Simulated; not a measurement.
# Sb4As2Se4, r2SCAN: a self-consistent calculation at fixed positions

Program: an electronic-structure code (development build), plane waves with its own PAW datasets. The cell is a known structure type with other elements put in, at an estimated volume. It was generated, and needn't be a real material.

## Input

Lengths are in Å, energies in eV and positions fractional. Keys for the starting density, mixing and convergence are left out.

```yaml
crystal:
  lattice:
    - [0.0, 4.01373, 0.0]
    - [5.449305, -2.006865, 0.0]
    - [-0.047812, 2.006865, -11.452806]
  atoms:
    - { symbol: Sb, position: [0.9548, 0.7341, 0.8245] }
    - { symbol: Sb, position: [0.0452, 0.2659, 0.1755] }
    - { symbol: Sb, position: [0.8119, 0.2259, 0.6021] }
    - { symbol: Sb, position: [0.1881, 0.7741, 0.3979] }
    - { symbol: As, position: [0.3942, 0.7728, 0.9844] }
    - { symbol: As, position: [0.6058, 0.2272, 0.0156] }
    - { symbol: Se, position: [0.2114, 0.1852, 0.7624] }
    - { symbol: Se, position: [0.7886, 0.8148, 0.2376] }
    - { symbol: Se, position: [0.5937, 0.779, 0.5916] }
    - { symbol: Se, position: [0.4063, 0.221, 0.4084] }
kpoints:
  mp_grid: { grid: [5, 4, 2], shift: [0.0, 0.5, 0.5] }
magnetization:
  spin_polarized: false
scf:
  occupations: { method: fermi_dirac }
  lower_state_search: "off"
hamiltonian:
  pseudopotentials: { kind: paw }
  xc: r2scan
basis:
  ecutwfc: 500
```

## Result

- Free energy: -57639.4328 eV per cell, -5763.9433 eV per atom (its zero depends on the PAW datasets)
- Energy extrapolated to zero smearing: -57639.4306 eV per cell
- Valence electrons: 154
- k-points at the start of the run: 20
- Spin: not polarised

Electrons near each atom are the smooth valence density's integral over a sphere (radii in Å: Sb 1.40, As 1.40, Se 1.40). The spheres may overlap, only waves up to 11 Å⁻¹ are summed, and the values aren't ionic charges.

| Atom | Electrons |
|---|---|
| Sb 1 | 13.03 |
| Sb 2 | 13.03 |
| Sb 3 | 13.02 |
| Sb 4 | 13.02 |
| As 5 | 13.96 |
| As 6 | 13.96 |
| Se 7 | 15.08 |
| Se 8 | 15.08 |
| Se 9 | 15.12 |
| Se 10 | 15.12 |

Long-wave Fourier components of the smooth valence density, as its integral over the cell times exp(-iG·r), in electrons:

| h k l | d, Å | Re | Im |
|---|---|---|---|
| 0 0 1 | 11.453 | -4.73 | 0.00 |
| 0 0 2 | 5.726 | 1.67 | 0.00 |
| 0 1 0 | 5.449 | 21.1 | 0.00 |
| 0 1 -1 | 4.929 | -4.42 | 0.00 |
| 0 1 1 | 4.913 | -2.91 | 0.00 |
| 0 1 -2 | 3.956 | 12.9 | 0.00 |
| 0 1 2 | 3.939 | -17.8 | 0.00 |
| 0 0 3 | 3.818 | 6.64 | 0.00 |
| 1 0 0 | 3.717 | -4.74 | 0.00 |
| 1 -1 1 | 3.717 | -4.74 | 0.00 |
| 1 0 1 | 3.716 | 3.59 | 0.00 |
| 1 -1 0 | 3.716 | 3.59 | 0.00 |
| 1 0 -1 | 3.380 | 0.94 | 0.00 |
| 1 -1 2 | 3.380 | 0.94 | 0.00 |

This state isn't known to be the ground state.
